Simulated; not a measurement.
# Al6Si2, r2SCAN: a self-consistent calculation at fixed positions

Program: an electronic-structure code (development build), plane waves with its own PAW datasets. The cell is a known structure type with other elements put in, at an estimated volume. It was generated, and needn't be a real material.

## Input

Lengths are in Å, energies in eV and positions fractional. Keys for the starting density, mixing and convergence are left out.

```yaml
crystal:
  lattice:
    - [4.734733, 0.0, 0.0]
    - [0.0, 4.734733, 0.0]
    - [0.0, 0.0, 4.734733]
  atoms:
    - { symbol: Al, position: [0.25, 0.0, 0.5] }
    - { symbol: Al, position: [0.5, 0.75, 0.0] }
    - { symbol: Al, position: [0.75, 0.0, 0.5] }
    - { symbol: Al, position: [0.5, 0.25, 0.0] }
    - { symbol: Al, position: [0.0, 0.5, 0.75] }
    - { symbol: Al, position: [0.0, 0.5, 0.25] }
    - { symbol: Si, position: [0.0, 0.0, 0.0] }
    - { symbol: Si, position: [0.5, 0.5, 0.5] }
kpoints:
  mp_grid: { grid: [4, 4, 4], shift: [0.0, 0.0, 0.0] }
magnetization:
  spin_polarized: false
scf:
  occupations: { method: fermi_dirac, width: 0.0546 }
  lower_state_search: "off"
hamiltonian:
  pseudopotentials: { kind: paw }
  xc: r2scan
basis:
  ecutwfc: 500
```

## Result

- Free energy: -4517.8267 eV per cell, -564.7283 eV per atom (its zero depends on the PAW datasets)
- Energy extrapolated to zero smearing: -4517.8091 eV per cell
- Valence electrons: 26
- k-points at the start of the run: 10
- Spin: not polarised

Electrons near each atom are the smooth valence density's integral over a sphere (radii in Å: Al 1.40, Si 1.40). The spheres may overlap, only waves up to 11 Å⁻¹ are summed, and the values aren't ionic charges.

| Atom | Electrons |
|---|---|
| Al 1 | 2.58 |
| Al 2 | 2.58 |
| Al 3 | 2.58 |
| Al 4 | 2.58 |
| Al 5 | 2.58 |
| Al 6 | 2.58 |
| Si 7 | 3.71 |
| Si 8 | 3.71 |

Long-wave Fourier components of the smooth valence density, as its integral over the cell times exp(-iG·r), in electrons:

| h k l | d, Å | Re | Im |
|---|---|---|---|
| 0 1 1 | 3.348 | 1.27 | 0.00 |
| 0 1 -1 | 3.348 | 1.27 | 0.00 |
| 1 0 1 | 3.348 | 1.27 | 0.00 |
| 1 0 -1 | 3.348 | 1.27 | 0.00 |
| 1 1 0 | 3.348 | 1.27 | 0.00 |
| 1 -1 0 | 3.348 | 1.27 | 0.00 |
| 0 0 2 | 2.367 | 1.00 | 0.00 |
| 0 2 0 | 2.367 | 1.00 | 0.00 |
| 2 0 0 | 2.367 | 1.00 | 0.00 |
| 0 1 2 | 2.117 | -0.50 | 0.00 |
| 0 1 -2 | 2.117 | -0.50 | 0.00 |
| 0 2 1 | 2.117 | 0.50 | 0.00 |
| 0 2 -1 | 2.117 | 0.50 | 0.00 |
| 1 0 2 | 2.117 | 0.50 | 0.00 |

This state isn't known to be the ground state.
